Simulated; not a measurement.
# Li2IrY2, a composed functional: a self-consistent calculation at fixed positions

Program: an electronic-structure code (development build), plane waves with its own PAW datasets. The cell is a known structure type with other elements put in, at an estimated volume. It was generated, and needn't be a real material.

## Input

Lengths are in Å, energies in eV and positions fractional. Keys for the starting density, mixing and convergence are left out.

```yaml
crystal:
  lattice:
    - [0.0, 3.757543, 0.0]
    - [3.757543, 0.0, 0.0]
    - [1.878772, 1.878772, -6.738023]
  atoms:
    - { symbol: Li, position: [0.1677, 0.1677, 0.6646] }
    - { symbol: Li, position: [0.8323, 0.8323, 0.3354] }
    - { symbol: Ir, position: [0.0, 0.0, 0.0] }
    - { symbol: "Y", position: [0.3548, 0.3548, 0.2904] }
    - { symbol: "Y", position: [0.6452, 0.6452, 0.7096] }
kpoints:
  mp_grid: { grid: [3, 3, 2], shift: [0, 0, 0] }
magnetization:
  spin_polarized: false
scf:
  occupations: { method: fermi_dirac }
hamiltonian:
  pseudopotentials: { kind: paw }
  xc:
    exchange: pbe
    correlation: pbe
    exx: { coeff: 0.431, omega: 0.181 }
basis:
  ecutwfc: 420
```

## Result

The hybrid ran on the mesh above. Its free energy and density were then corrected to a 5×5×3 mesh, by adding the change that a PBE run showed between the two meshes.

- Free energy: -20051.1835 eV per cell, -4010.2367 eV per atom (its zero depends on the PAW datasets)
- Valence electrons: 45
- k-points at the start of the run: 8
- Spin: not polarised

Electrons near each atom are the smooth valence density's integral over a sphere (radii in Å: Li 1.40, Ir 1.40, Y 1.40). The spheres may overlap, only waves up to 11 Å⁻¹ are summed, and the values aren't ionic charges.

| Atom | Electrons |
|---|---|
| Li 1 | 3.48 |
| Li 2 | 3.48 |
| Ir 3 | 15.84 |
| Y 4 | 8.81 |
| Y 5 | 8.81 |

Long-wave Fourier components of the smooth valence density, as its integral over the cell times exp(-iG·r), in electrons:

| h k l | d, Å | Re | Im |
|---|---|---|---|
| 0 0 1 | 6.738 | 7.95 | 0.00 |
| 0 1 0 | 3.619 | 6.16 | 0.00 |
| 1 0 0 | 3.619 | 6.16 | 0.00 |
| 0 1 1 | 3.619 | 6.15 | 0.00 |
| 1 0 1 | 3.619 | 6.15 | 0.00 |
| 0 0 2 | 3.369 | -0.85 | 0.00 |
| 0 1 -1 | 2.882 | 15.0 | 0.00 |
| 1 0 -1 | 2.882 | 15.0 | 0.00 |
| 0 1 2 | 2.882 | 15.0 | 0.00 |
| 1 0 2 | 2.882 | 15.0 | 0.00 |
| 1 1 1 | 2.657 | 20.8 | 0.00 |
| 1 -1 0 | 2.657 | 20.8 | 0.00 |
| 1 1 0 | 2.472 | 4.38 | 0.00 |
| 1 1 2 | 2.472 | 4.37 | 0.00 |

This state isn't known to be the ground state.
